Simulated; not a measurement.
# Dy4Pb2Os4, PBE: a self-consistent calculation at fixed positions

Program: an electronic-structure code (development build), plane waves with its own PAW datasets. The cell is a known structure type with other elements put in, then strained and with its atoms displaced. It was generated, and needn't be a real material.

## Input

Lengths are in Å, energies in eV and positions fractional. Keys for the starting density, mixing and convergence are left out.

```yaml
crystal:
  lattice:
    - [7.515075, -0.034736, 0.019687]
    - [-0.034736, 7.558719, -0.028769]
    - [0.009289, -0.013575, 3.516868]
  atoms:
    - { symbol: Dy, position: [0.180656, 0.649887, 0.49551] }
    - { symbol: Dy, position: [0.321508, 0.162203, 0.467834] }
    - { symbol: Dy, position: [0.838223, 0.332082, 0.495167] }
    - { symbol: Dy, position: [0.658648, 0.820787, 0.526197] }
    - { symbol: Pb, position: [0.99994, 0.985444, 0.012623] }
    - { symbol: Pb, position: [0.504682, 0.508203, 0.986425] }
    - { symbol: Os, position: [0.359594, 0.880287, 0.004183] }
    - { symbol: Os, position: [0.133358, 0.380225, 0.031075] }
    - { symbol: Os, position: [0.613445, 0.133383, 0.995693] }
    - { symbol: Os, position: [0.877933, 0.62909, 0.979125] }
kpoints:
  mp_grid: { grid: [3, 3, 5], shift: [0.5, 0.5, 0.5] }
magnetization:
  spin_polarized: false
scf:
  occupations: { method: fermi_dirac }
  lower_state_search: "off"
hamiltonian:
  pseudopotentials: { kind: paw }
  xc: pbe
basis:
  ecutwfc: 420
```

## Result

- Free energy: -111756.8041 eV per cell, -11175.6804 eV per atom (its zero depends on the PAW datasets)
- Energy extrapolated to zero smearing: -111755.5988 eV per cell
- Valence electrons: 172
- k-points at the start of the run: 23
- Spin: not polarised

Electrons near each atom are the smooth valence density's integral over a sphere (radii in Å: Dy 1.40, Pb 1.40, Os 1.40). The spheres may overlap, only waves up to 11 Å⁻¹ are summed, and the values aren't ionic charges.

| Atom | Electrons |
|---|---|
| Dy 1 | 18.32 |
| Dy 2 | 18.30 |
| Dy 3 | 18.19 |
| Dy 4 | 18.19 |
| Pb 5 | 12.18 |
| Pb 6 | 12.21 |
| Os 7 | 14.95 |
| Os 8 | 15.00 |
| Os 9 | 14.85 |
| Os 10 | 14.92 |

Long-wave Fourier components of the smooth valence density, as its integral over the cell times exp(-iG·r), in electrons:

| h k l | d, Å | Re | Im |
|---|---|---|---|
| 0 1 0 | 7.558 | -2.66 | 1.32 |
| 1 0 0 | 7.515 | -0.57 | -4.23 |
| 1 -1 0 | 5.354 | -19.2 | -0.10 |
| 1 1 0 | 5.305 | -20.9 | -2.07 |
| 0 2 0 | 3.779 | -9.96 | -2.34 |
| 2 0 0 | 3.757 | -14.0 | -0.56 |
| 0 0 1 | 3.517 | 3.43 | -1.97 |
| 1 -2 0 | 3.389 | 15.0 | -9.05 |
| 2 -1 0 | 3.377 | -9.61 | 1.73 |
| 1 2 0 | 3.364 | -10.4 | -2.42 |
| 2 1 0 | 3.352 | 12.4 | 1.94 |
| 0 1 -1 | 3.198 | 8.01 | 1.95 |
| 1 0 1 | 3.192 | -6.94 | -1.93 |
| 0 1 1 | 3.179 | -4.23 | 0.23 |

This state isn't known to be the ground state.
